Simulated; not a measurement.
# Mn2V2As2, r2SCAN: a self-consistent calculation at fixed positions

Program: an electronic-structure code (development build), plane waves with its own PAW datasets. The cell is strained, with displaced atoms. It was generated, and needn't be a real material.

## Input

Lengths are in Å, energies in eV and positions fractional. Keys for the starting density, mixing and convergence are left out.

```yaml
crystal:
  lattice:
    - [3.648987, -0.007672, 0.031312]
    - [-0.007672, 3.78962, -0.076302]
    - [0.05454, -0.132903, 6.576902]
  atoms:
    - { symbol: Mn, position: [0.965522, 0.500555, 0.371224] }
    - { symbol: Mn, position: [0.446142, 0.985077, 0.692103] }
    - { symbol: V, position: [0.015407, 0.003522, 0.003251] }
    - { symbol: V, position: [0.463328, 0.523294, 0.013454] }
    - { symbol: As, position: [0.978792, 0.474524, 0.737476] }
    - { symbol: As, position: [0.539708, 0.99025, 0.275902] }
kpoints:
  mp_grid: { grid: [5, 5, 3], shift: [0.0, 0.5, 0.0] }
magnetization:
  spin_polarized: false
scf:
  occupations: { method: fermi_dirac, width: 0.0155 }
  lower_state_search: "off"
hamiltonian:
  pseudopotentials: { kind: paw }
  xc: r2scan
basis:
  ecutwfc: 500
```

## Result

- Free energy: -23370.1518 eV per cell, -3895.0253 eV per atom (its zero depends on the PAW datasets)
- Energy extrapolated to zero smearing: -23370.1473 eV per cell
- Valence electrons: 86
- k-points at the start of the run: 38
- Spin: not polarised

Electrons near each atom are the smooth valence density's integral over a sphere (radii in Å: Mn 1.40, V 1.40, As 1.40). The spheres may overlap, only waves up to 11 Å⁻¹ are summed, and the values aren't ionic charges.

| Atom | Electrons |
|---|---|
| Mn 1 | 14.36 |
| Mn 2 | 14.43 |
| V 3 | 12.48 |
| V 4 | 12.45 |
| As 5 | 14.47 |
| As 6 | 14.39 |

Long-wave Fourier components of the smooth valence density, as its integral over the cell times exp(-iG·r), in electrons:

| h k l | d, Å | Re | Im |
|---|---|---|---|
| 0 0 1 | 6.572 | 5.69 | 1.82 |
| 0 1 0 | 3.787 | 0.19 | 1.24 |
| 1 0 0 | 3.649 | 0.86 | -0.20 |
| 0 1 -1 | 3.340 | 1.45 | 2.99 |
| 0 0 2 | 3.286 | -11.7 | 3.60 |
| 0 1 1 | 3.226 | 4.41 | -1.39 |
| 1 0 1 | 3.213 | 3.44 | -0.09 |
| 1 0 -1 | 3.167 | -8.70 | -7.37 |
| 1 -1 0 | 2.632 | -22.0 | 0.84 |
| 1 1 0 | 2.623 | -20.8 | -7.27 |
| 0 1 -2 | 2.533 | -6.35 | 11.3 |
| 1 -1 1 | 2.478 | 28.1 | 0.80 |
| 1 0 2 | 2.462 | 0.90 | 7.92 |
| 1 1 -1 | 2.449 | 18.6 | 4.19 |

This state isn't known to be the ground state.
